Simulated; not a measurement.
# Ti2Ge2Dy2, r2SCAN +U: a self-consistent calculation at fixed positions

Program: an electronic-structure code (development build), plane waves with its own PAW datasets. The cell is strained, with displaced atoms. It was generated, and needn't be a real material.

## Input

Lengths are in Å, energies in eV and positions fractional. Keys for the starting density, mixing and convergence are left out.

```yaml
crystal:
  lattice:
    - [3.916993, 0.028716, -0.018875]
    - [0.028716, 3.902735, 0.012271]
    - [-0.035589, 0.023137, 7.37853]
  atoms:
    - { symbol: Ti, position: [0.743338, 0.277908, 0.979673] }
    - { symbol: Ti, position: [0.263315, 0.784543, 0.006363] }
    - { symbol: Ge, position: [0.215622, 0.244314, 0.260124] }
    - { symbol: Ge, position: [0.727374, 0.76635, 0.770851] }
    - { symbol: Dy, position: [0.218383, 0.208677, 0.649655] }
    - { symbol: Dy, position: [0.737256, 0.800658, 0.363214] }
kpoints:
  mp_grid: { grid: [5, 5, 3], shift: [0.5, 0.5, 0.0] }
magnetization:
  spin_polarized: false
scf:
  occupations: { method: gaussian, width: 0.146 }
hamiltonian:
  pseudopotentials: { kind: paw }
  xc: r2scan
  hubbard:
    projectors: all-electron-ortho-atomic
    sites: [{ species: Dy, l: f, u_eff: 2.9 }]
basis:
  ecutwfc: 500
```

## Result

- Free energy: -34841.8441 eV per cell, -5806.9740 eV per atom (its zero depends on the PAW datasets)
- Energy extrapolated to zero smearing: -34841.7816 eV per cell
- Valence electrons: 92
- k-points at the start of the run: 38
- Spin: not polarised

Electrons near each atom are the smooth valence density's integral over a sphere (radii in Å: Ti 1.40, Ge 1.40, Dy 1.40). The spheres may overlap, only waves up to 11 Å⁻¹ are summed, and the values aren't ionic charges.

| Atom | Electrons |
|---|---|
| Ti 1 | 11.09 |
| Ti 2 | 11.05 |
| Ge 3 | 13.35 |
| Ge 4 | 13.54 |
| Dy 5 | 18.06 |
| Dy 6 | 18.03 |

Eigenvalues of the Hubbard occupation matrices (for one spin):

- Dy 5 4f: 0.01 0.01 0.77 0.99 0.99 0.99 1.00
- Dy 6 4f: 0.01 0.01 0.76 0.99 0.99 1.00 1.00

Long-wave Fourier components of the smooth valence density, as its integral over the cell times exp(-iG·r), in electrons:

| h k l | d, Å | Re | Im |
|---|---|---|---|
| 0 0 1 | 7.378 | 0.02 | 1.77 |
| 1 0 0 | 3.917 | 1.46 | 0.38 |
| 0 1 0 | 3.902 | 10.4 | -0.41 |
| 0 0 2 | 3.689 | -11.3 | 6.30 |
| 1 0 -1 | 3.473 | -1.79 | 1.70 |
| 0 1 1 | 3.459 | -3.16 | 1.35 |
| 1 0 1 | 3.446 | -2.75 | 0.27 |
| 0 1 -1 | 3.441 | -5.77 | 1.29 |
| 1 1 0 | 2.785 | -27.5 | -8.12 |
| 1 -1 0 | 2.744 | 27.7 | 5.44 |
| 1 0 -2 | 2.699 | 23.6 | 4.93 |
| 0 1 2 | 2.689 | -23.0 | 2.79 |
| 1 0 2 | 2.672 | -27.5 | -1.56 |
| 0 1 -2 | 2.672 | 18.1 | 1.62 |

This state isn't known to be the ground state.
